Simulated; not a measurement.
# S4Si2Zr3, PBE0: a self-consistent calculation at fixed positions

Program: an electronic-structure code (development build), plane waves with its own PAW datasets. The cell is a known structure type with other elements put in, at an estimated volume. It was generated, and needn't be a real material.

## Input

Lengths are in Å, energies in eV and positions fractional. Keys for the starting density, mixing and convergence are left out.

```yaml
crystal:
  lattice:
    - [3.425157, 5.932542, 0.0]
    - [-3.425157, 5.932542, 0.0]
    - [0.0, 0.0, 4.278759]
  atoms:
    - { symbol: S, position: [0.0, 0.0, 0.5] }
    - { symbol: S, position: [0.249, 0.751, 0.0] }
    - { symbol: S, position: [0.751, 0.0, 0.0] }
    - { symbol: S, position: [0.0, 0.249, 0.0] }
    - { symbol: Si, position: [0.3333, 0.3334, 0.0] }
    - { symbol: Si, position: [0.6667, 0.6666, 0.0] }
    - { symbol: Zr, position: [0.58, 0.42, 0.5] }
    - { symbol: Zr, position: [0.42, 0.0, 0.5] }
    - { symbol: Zr, position: [0.0, 0.58, 0.5] }
kpoints:
  mp_grid: { grid: [2, 2, 3], shift: [0, 0, 0] }
magnetization:
  spin_polarized: false
scf:
  occupations: { method: gaussian, width: 0.1967 }
hamiltonian:
  pseudopotentials: { kind: paw }
  xc: pbe0
basis:
  ecutwfc: 420
```

## Result

The hybrid ran on the mesh above. Its free energy and density were then corrected to a 3×3×4 mesh, by adding the change that a PBE run showed between the two meshes.

- Free energy: -17441.0375 eV per cell, -1937.8931 eV per atom (its zero depends on the PAW datasets)
- Valence electrons: 68
- k-points at the start of the run: 6
- Spin: not polarised

Electrons near each atom are the smooth valence density's integral over a sphere (radii in Å: S 1.32, Si 1.40, Zr 1.40). The spheres may overlap, only waves up to 11 Å⁻¹ are summed, and the values aren't ionic charges.

| Atom | Electrons |
|---|---|
| S 1 | 5.29 |
| S 2 | 5.18 |
| S 3 | 5.16 |
| S 4 | 5.18 |
| Si 5 | 3.24 |
| Si 6 | 3.24 |
| Zr 7 | 9.74 |
| Zr 8 | 9.74 |
| Zr 9 | 9.74 |

Long-wave Fourier components of the smooth valence density, as its integral over the cell times exp(-iG·r), in electrons:

| h k l | d, Å | Re | Im |
|---|---|---|---|
| 0 1 0 | 5.933 | -0.42 | 0.00 |
| 1 0 0 | 5.933 | -0.39 | 0.00 |
| 1 1 0 | 5.933 | -0.39 | 0.00 |
| 0 0 1 | 4.279 | -12.1 | 0.00 |
| 0 1 1 | 3.470 | 3.58 | 0.00 |
| 0 1 -1 | 3.470 | 3.58 | 0.00 |
| 1 0 1 | 3.470 | 3.61 | 0.01 |
| 1 0 -1 | 3.470 | 3.61 | 0.01 |
| 1 1 1 | 3.470 | 3.61 | 0.01 |
| 1 1 -1 | 3.470 | 3.61 | 0.01 |
| 1 2 0 | 3.425 | -5.02 | -5.79 |
| 1 -1 0 | 3.425 | -5.02 | -5.79 |
| 2 1 0 | 3.425 | -5.04 | 5.76 |
| 0 2 0 | 2.966 | 10.8 | 0.00 |

This state isn't known to be the ground state.
